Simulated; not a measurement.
# InNSc3Ni2TaSn, r2SCAN: a self-consistent calculation at fixed positions

Program: an electronic-structure code (development build), plane waves with its own PAW datasets. The cell is a stack of two films. It was generated, and needn't be a real material.

## Input

Lengths are in Å, energies in eV and positions fractional. Keys for the starting density, mixing and convergence are left out.

```yaml
crystal:
  lattice:
    - [4.437223, 0.113566, -0.06166]
    - [-0.113566, -4.483806, -0.106354]
    - [-0.113726, 0.196161, 8.332988]
  atoms:
    - { symbol: In, position: [0.521398, 0.931243, 0.417237] }
    - { symbol: "N", position: [0.003385, 0.426594, 0.139384] }
    - { symbol: Sc, position: [0.035724, 0.918921, 0.139396] }
    - { symbol: Sc, position: [0.515806, 0.422138, 0.141693] }
    - { symbol: Sc, position: [0.001104, 0.408331, 0.423711] }
    - { symbol: Ni, position: [0.433244, 0.956796, 0.911249], spin: 2.0 }
    - { symbol: Ni, position: [0.937888, 0.460124, 0.898115], spin: 2.0 }
    - { symbol: Ta, position: [0.946455, 0.955578, 0.721799] }
    - { symbol: Sn, position: [0.432618, 0.464664, 0.715924] }
kpoints:
  mp_grid: { grid: [4, 4, 2], shift: [0.5, 0.0, 0.0] }
magnetization:
  spin_polarized: true
scf:
  occupations: { method: fermi_dirac, width: 0.1235 }
hamiltonian:
  pseudopotentials: { kind: paw }
  xc: r2scan
basis:
  ecutwfc: 500
```

## Result

- Free energy: -40096.4016 eV per cell, -4455.1557 eV per atom (its zero depends on the PAW datasets)
- Energy extrapolated to zero smearing: -40096.2517 eV per cell
- Valence electrons: 114
- k-points at the start of the run: 16
- Spin: collinear
- Total spin moment of the cell: about 0.3 μB

Electrons near each atom are the smooth valence density's integral over a sphere (radii in Å: In 1.40, N 1.02, Sc 1.40, Ni 1.38, Ta 1.40, Sn 1.40). The spheres may overlap, only waves up to 11 Å⁻¹ are summed, and the values aren't ionic charges. The spin moments are the program's own, from other spheres that don't overlap.

| Atom | Electrons | Spin moment, μB |
|---|---|---|
| In 1 | 11.57 | -0.01 |
| N 2 | 4.91 | 0.00 |
| Sc 3 | 9.63 | 0.00 |
| Sc 4 | 9.65 | 0.00 |
| Sc 5 | 9.46 | 0.03 |
| Ni 6 | 17.62 | 0.01 |
| Ni 7 | 17.75 | 0.07 |
| Ta 8 | 10.93 | 0.10 |
| Sn 9 | 12.32 | 0.00 |

Long-wave Fourier components of the smooth valence density, as its integral over the cell times exp(-iG·r), in electrons:

| h k l | d, Å | Re | Im |
|---|---|---|---|
| 0 0 1 | 8.323 | 20.3 | 13.8 |
| 0 1 0 | 4.476 | -3.26 | -1.54 |
| 1 0 0 | 4.431 | 1.62 | -1.60 |
| 0 0 2 | 4.162 | -0.77 | 16.5 |
| 0 1 -1 | 4.024 | -1.23 | 0.61 |
| 1 0 -1 | 3.960 | 2.90 | -0.20 |
| 1 0 1 | 3.865 | 4.60 | -3.70 |
| 0 1 1 | 3.865 | -3.94 | -1.00 |
| 1 -1 0 | 3.234 | -17.5 | -0.45 |
| 0 1 -2 | 3.124 | 6.37 | -4.60 |
| 1 0 -2 | 3.079 | 0.85 | 3.58 |
| 1 1 0 | 3.070 | -13.5 | -11.2 |
| 1 -1 1 | 3.028 | -11.5 | -14.9 |
| 1 -1 -1 | 3.001 | -9.79 | -13.5 |

This state isn't known to be the ground state.
